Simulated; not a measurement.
# Ca2Mo2O8, LDA with spin-orbit coupling: a self-consistent calculation at fixed positions

Program: an electronic-structure code (development build), plane waves with its own PAW datasets. The cell is strained, with displaced atoms. It was generated, and needn't be a real material.

## Input

Lengths are in Å, energies in eV and positions fractional. Keys for the starting density, mixing and convergence are left out.

```yaml
crystal:
  lattice:
    - [-2.51389111, 5.28474418, 2.50466615]
    - [2.43033479, -5.28512325, 2.50570068]
    - [2.510329, 5.28345796, -2.50552483]
  atoms:
    - { symbol: Ca, position: [0.61192939, 0.24889682, 0.8679114] }
    - { symbol: Ca, position: [0.38791309, 0.74528365, 0.13442866] }
    - { symbol: Mo, position: [0.11889938, 0.25177784, 0.36750908] }
    - { symbol: Mo, position: [0.87898303, 0.7386127, 0.61835093] }
    - { symbol: O, position: [0.17411238, 0.12146475, 0.87848976] }
    - { symbol: O, position: [0.74500574, 0.37674359, 0.55775639] }
    - { symbol: O, position: [0.82591254, 0.87989657, 0.13081116] }
    - { symbol: O, position: [0.23794018, 0.60816149, 0.43377449] }
    - { symbol: O, position: [0.04080688, 0.32169379, 0.72296055] }
    - { symbol: O, position: [0.40252876, 0.19420234, 0.22903884] }
    - { symbol: O, position: [0.9548492, 0.66938749, 0.2805196] }
    - { symbol: O, position: [0.60450617, 0.83401024, 0.78987313] }
kpoints:
  mp_grid: { grid: [4, 5, 4], shift: [0.5, 0.0, 0.0] }
magnetization:
  noncollinear: true
  spin_orbit: true
scf:
  occupations: { method: fermi_dirac, width: 0.014 }
hamiltonian:
  pseudopotentials: { kind: paw_fr }
  xc: lda
basis:
  ecutwfc: 420
```

## Result

- Free energy: -17680.5420 eV per cell, -1473.3785 eV per atom (its zero depends on the PAW datasets)
- Energy extrapolated to zero smearing: -17680.5420 eV per cell
- Valence electrons: 96
- k-points at the start of the run: 40
- Spin: spinor wavefunctions, with every site's spin moment under 0.01 μB

Electrons near each atom are the smooth valence density's integral over a sphere (radii in Å: Ca 1.40, Mo 1.40, O 0.95). The spheres may overlap, only waves up to 11 Å⁻¹ are summed, and the values aren't ionic charges.

| Atom | Electrons |
|---|---|
| Ca 1 | 8.81 |
| Ca 2 | 8.80 |
| Mo 3 | 15.72 |
| Mo 4 | 15.41 |
| O 5 | 6.00 |
| O 6 | 6.09 |
| O 7 | 6.11 |
| O 8 | 6.13 |
| O 9 | 5.68 |
| O 10 | 5.72 |
| O 11 | 5.75 |
| O 12 | 5.68 |

Long-wave Fourier components of the smooth valence density, as its integral over the cell times exp(-iG·r), in electrons:

| h k l | d, Å | Re | Im |
|---|---|---|---|
| 1 -1 1 | 5.284 | 3.04 | 0.24 |
| 0 1 -1 | 4.528 | 10.8 | -1.03 |
| 1 0 0 | 4.527 | 10.4 | 0.42 |
| 1 -1 0 | 4.476 | 6.50 | 0.07 |
| 0 0 1 | 4.474 | -6.63 | -1.23 |
| 1 0 -1 | 3.547 | -0.48 | 0.07 |
| 0 1 0 | 3.489 | -1.39 | -0.93 |
| 2 -1 0 | 2.946 | 27.2 | -0.35 |
| 0 1 -2 | 2.945 | -26.4 | 0.49 |
| 1 -2 1 | 2.912 | 26.4 | -0.94 |
| 1 0 1 | 2.911 | -26.4 | -0.67 |
| 1 -2 2 | 2.882 | -4.24 | -0.93 |
| 2 -1 1 | 2.881 | -3.83 | -0.84 |
| 2 -2 1 | 2.869 | 8.33 | -0.49 |

This state isn't known to be the ground state.
